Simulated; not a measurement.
# Ta2S4, r2SCAN: a self-consistent calculation at fixed positions

Program: an electronic-structure code (development build), plane waves with its own PAW datasets. The cell is strained, with displaced atoms. It was generated, and needn't be a real material.

## Input

Lengths are in Å, energies in eV and positions fractional. Keys for the starting density, mixing and convergence are left out.

```yaml
crystal:
  lattice:
    - [3.129377, 0.05064, 0.104464]
    - [-1.520832, 2.729344, -0.064539]
    - [0.381323, -0.051874, 12.561405]
  atoms:
    - { symbol: Ta, position: [0.010515, 0.997914, 0.250142] }
    - { symbol: Ta, position: [0.980283, 0.003589, 0.749536] }
    - { symbol: S, position: [0.332951, 0.666047, 0.116303] }
    - { symbol: S, position: [0.653304, 0.324637, 0.623184] }
    - { symbol: S, position: [0.334825, 0.670164, 0.381382] }
    - { symbol: S, position: [0.660564, 0.342456, 0.878229] }
kpoints:
  mp_grid: { grid: [6, 6, 2], shift: [0.5, 0.0, 0.5] }
magnetization:
  spin_polarized: false
scf:
  occupations: { method: gaussian, width: 0.1773 }
  lower_state_search: "off"
hamiltonian:
  pseudopotentials: { kind: paw }
  xc: r2scan
basis:
  ecutwfc: 500
```

## Result

- Free energy: -23518.1500 eV per cell, -3919.6917 eV per atom (its zero depends on the PAW datasets)
- Energy extrapolated to zero smearing: -23518.1160 eV per cell
- Valence electrons: 50
- k-points at the start of the run: 36
- Spin: not polarised

Electrons near each atom are the smooth valence density's integral over a sphere (radii in Å: Ta 1.40, S 1.32). The spheres may overlap, only waves up to 11 Å⁻¹ are summed, and the values aren't ionic charges.

| Atom | Electrons |
|---|---|
| Ta 1 | 11.46 |
| Ta 2 | 11.59 |
| S 3 | 5.50 |
| S 4 | 5.59 |
| S 5 | 5.52 |
| S 6 | 5.57 |

Long-wave Fourier components of the smooth valence density, as the integral over the cell of the density times exp(-iG·r), in electrons:

| h k l | d, Å | Re | Im |
|---|---|---|---|
| 0 0 1 | 12.541 | 0.04 | 0.26 |
| 0 0 2 | 6.271 | -20.4 | -0.03 |
| 0 0 3 | 4.180 | 0.31 | -0.49 |
| 0 0 4 | 3.135 | 2.58 | -0.01 |
| 1 0 0 | 2.756 | 7.02 | 0.22 |
| 0 1 0 | 2.753 | 7.35 | -0.05 |
| 1 0 1 | 2.721 | -6.23 | -0.21 |
| 0 1 -1 | 2.695 | -5.60 | 0.14 |
| 0 1 1 | 2.684 | 5.11 | 0.01 |
| 1 -1 0 | 2.680 | 7.27 | 0.23 |
| 1 0 -1 | 2.663 | 6.05 | 0.24 |
| 1 -1 1 | 2.653 | 3.83 | 0.06 |
| 1 -1 -1 | 2.589 | -3.47 | -0.12 |
| 1 0 2 | 2.572 | -10.9 | -0.49 |

This state isn't known to be the ground state.
